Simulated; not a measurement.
# Rh3Se8, a composed functional: a self-consistent calculation at fixed positions

Program: an electronic-structure code (development build), plane waves with its own PAW datasets. The cell matches entry 9008145 of the Crystallography Open Database, at 0.992 times its volume per atom.

## Input

Lengths are in Å, energies in eV and positions fractional. Keys for the starting density, mixing and convergence are left out.

```yaml
crystal:
  lattice:
    - [5.94819007, 0.0, 0.0]
    - [-0.07577839, 5.9477114, 0.0]
    - [-0.07577839, -0.07675566, 5.9472128]
  atoms:
    - { symbol: Rh, position: [0.0, 0.5, 0.5], spin: 2.41 }
    - { symbol: Rh, position: [0.5, 0.0, 0.5], spin: 2.41 }
    - { symbol: Rh, position: [0.5, 0.5, 0.0], spin: 2.41 }
    - { symbol: Se, position: [0.3816, 0.3816, 0.3816] }
    - { symbol: Se, position: [0.6184, 0.6184, 0.6184] }
    - { symbol: Se, position: [0.8877, 0.1166, 0.6204] }
    - { symbol: Se, position: [0.6204, 0.8877, 0.1166] }
    - { symbol: Se, position: [0.1166, 0.6204, 0.8877] }
    - { symbol: Se, position: [0.1123, 0.8834, 0.3796] }
    - { symbol: Se, position: [0.3796, 0.1123, 0.8834] }
    - { symbol: Se, position: [0.8834, 0.3796, 0.1123] }
kpoints:
  mp_grid: { grid: [3, 3, 3], shift: [0.0, 0.0, 0.0] }
magnetization:
  spin_polarized: true
scf:
  occupations: { method: methfessel_paxton, width: 0.0147 }
  lower_state_search: "off"
hamiltonian:
  pseudopotentials: { kind: paw }
  xc: { exchange: r2scan, correlation: pbe }
basis:
  ecutwfc: 500
```

## Result

- Free energy: -63070.4479 eV per cell, -5733.6771 eV per atom (its zero depends on the PAW datasets)
- Valence electrons: 179
- Spin: collinear
- Total spin moment of the cell: about 0.2 μB

Electrons near each atom are the smooth valence density's integral over a sphere (radii in Å: Rh 1.40, Se 1.40). The spheres may overlap, only waves up to 11 Å⁻¹ are summed, and the values aren't ionic charges. The spin moments are the program's own, from other spheres that don't overlap.

| Atom | Electrons | Spin moment, μB |
|---|---|---|
| Rh 1 | 16.48 | 0.05 |
| Rh 2 | 16.48 | 0.05 |
| Rh 3 | 16.48 | 0.05 |
| Se 4 | 15.20 | 0.01 |
| Se 5 | 15.20 | 0.01 |
| Se 6 | 15.10 | 0.00 |
| Se 7 | 15.10 | 0.00 |
| Se 8 | 15.10 | 0.00 |
| Se 9 | 15.10 | 0.00 |
| Se 10 | 15.10 | 0.00 |
| Se 11 | 15.10 | 0.00 |

Long-wave Fourier components of the smooth valence density, as its integral over the cell times exp(-iG·r), in electrons:

| h k l | d, Å | Re | Im |
|---|---|---|---|
| 0 0 1 | 5.947 | -13.6 | 0.00 |
| 1 0 0 | 5.947 | -13.6 | 0.00 |
| 0 1 0 | 5.947 | -13.6 | 0.00 |
| 1 0 -1 | 4.233 | -12.7 | 0.00 |
| 1 -1 0 | 4.233 | -12.7 | 0.00 |
| 0 1 -1 | 4.233 | -12.7 | 0.00 |
| 1 0 1 | 4.178 | -13.0 | 0.00 |
| 0 1 1 | 4.178 | -13.0 | 0.00 |
| 1 1 0 | 4.178 | -13.0 | 0.00 |
| 1 -1 1 | 3.449 | -3.51 | 0.00 |
| 1 -1 -1 | 3.449 | -3.51 | 0.00 |
| 1 1 -1 | 3.449 | -3.51 | 0.00 |
| 1 1 1 | 3.390 | 0.10 | 0.00 |
| 0 0 2 | 2.974 | 40.7 | 0.00 |

This state isn't known to be the ground state.
